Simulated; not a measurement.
# LuS2NaH3CaNi, PBE: a self-consistent calculation at fixed positions

Program: an electronic-structure code (development build), plane waves with its own PAW datasets. The cell is a stack of two films. It was generated, and needn't be a real material.

## Input

Lengths are in Å, energies in eV and positions fractional. Keys for the starting density, mixing and convergence are left out.

```yaml
crystal:
  lattice:
    - [3.829294, 0.020693, -0.010637]
    - [1.01985, 3.536736, 0.016077]
    - [-0.030165, 0.057503, 10.784375]
  atoms:
    - { symbol: Lu, position: [0.667385, 0.716172, 0.238762] }
    - { symbol: S, position: [0.000779, 0.043982, 0.085428] }
    - { symbol: S, position: [0.328611, 0.360443, 0.373571] }
    - { symbol: Na, position: [0.993569, 0.035954, 0.545876] }
    - { symbol: H, position: [0.484814, 0.740188, 0.714034] }
    - { symbol: H, position: [0.024009, 0.206668, 0.720776] }
    - { symbol: H, position: [0.995097, 0.742877, 0.885051] }
    - { symbol: Ca, position: [0.510114, 0.227828, 0.884117] }
    - { symbol: Ni, position: [0.995061, 0.706598, 0.724046] }
kpoints:
  mp_grid: { grid: [5, 5, 2], shift: [0.5, 0.5, 0.5] }
magnetization:
  spin_polarized: true
scf:
  occupations: { method: methfessel_paxton, width: 0.2872 }
hamiltonian:
  pseudopotentials: { kind: paw }
  xc: pbe
basis:
  ecutwfc: 420
```

## Result

- Free energy: -25733.3609 eV per cell, -2859.2623 eV per atom (its zero depends on the PAW datasets)
- Energy extrapolated to zero smearing: -25733.3588 eV per cell
- Valence electrons: 77
- k-points at the start of the run: 25
- Spin: collinear, with every site's spin moment under 0.01 μB

Electrons near each atom are the smooth valence density's integral over a sphere (radii in Å: Lu 1.40, S 1.32, Na 1.40, H 0.66, Ca 1.40, Ni 1.38). The spheres may overlap, only waves up to 11 Å⁻¹ are summed, and the values aren't ionic charges.

| Atom | Electrons |
|---|---|
| Lu 1 | 22.83 |
| S 2 | 5.37 |
| S 3 | 5.41 |
| Na 4 | 8.47 |
| H 5 | 0.60 |
| H 6 | 0.65 |
| H 7 | 0.66 |
| Ca 8 | 8.45 |
| Ni 9 | 17.64 |

Long-wave Fourier components of the smooth valence density, as its integral over the cell times exp(-iG·r), in electrons:

| h k l | d, Å | Re | Im |
|---|---|---|---|
| 0 0 1 | 10.784 | -1.24 | -2.26 |
| 0 0 2 | 5.392 | -28.8 | -3.97 |
| 1 0 0 | 3.674 | 8.81 | 14.3 |
| 0 0 3 | 3.595 | -2.59 | 9.58 |
| 0 1 0 | 3.531 | 1.08 | 21.7 |
| 1 0 -1 | 3.486 | -22.9 | -18.0 |
| 1 0 1 | 3.469 | 3.61 | 24.5 |
| 0 1 1 | 3.366 | 4.44 | 0.06 |
| 0 1 -1 | 3.345 | -7.28 | -4.97 |
| 1 0 -2 | 3.048 | -2.51 | 0.63 |
| 1 0 2 | 3.024 | 6.27 | -30.1 |
| 1 1 0 | 3.005 | -9.02 | 7.07 |
| 0 1 2 | 2.969 | 25.5 | -36.1 |
| 0 1 -2 | 2.940 | 1.74 | -25.7 |

This state isn't known to be the ground state.
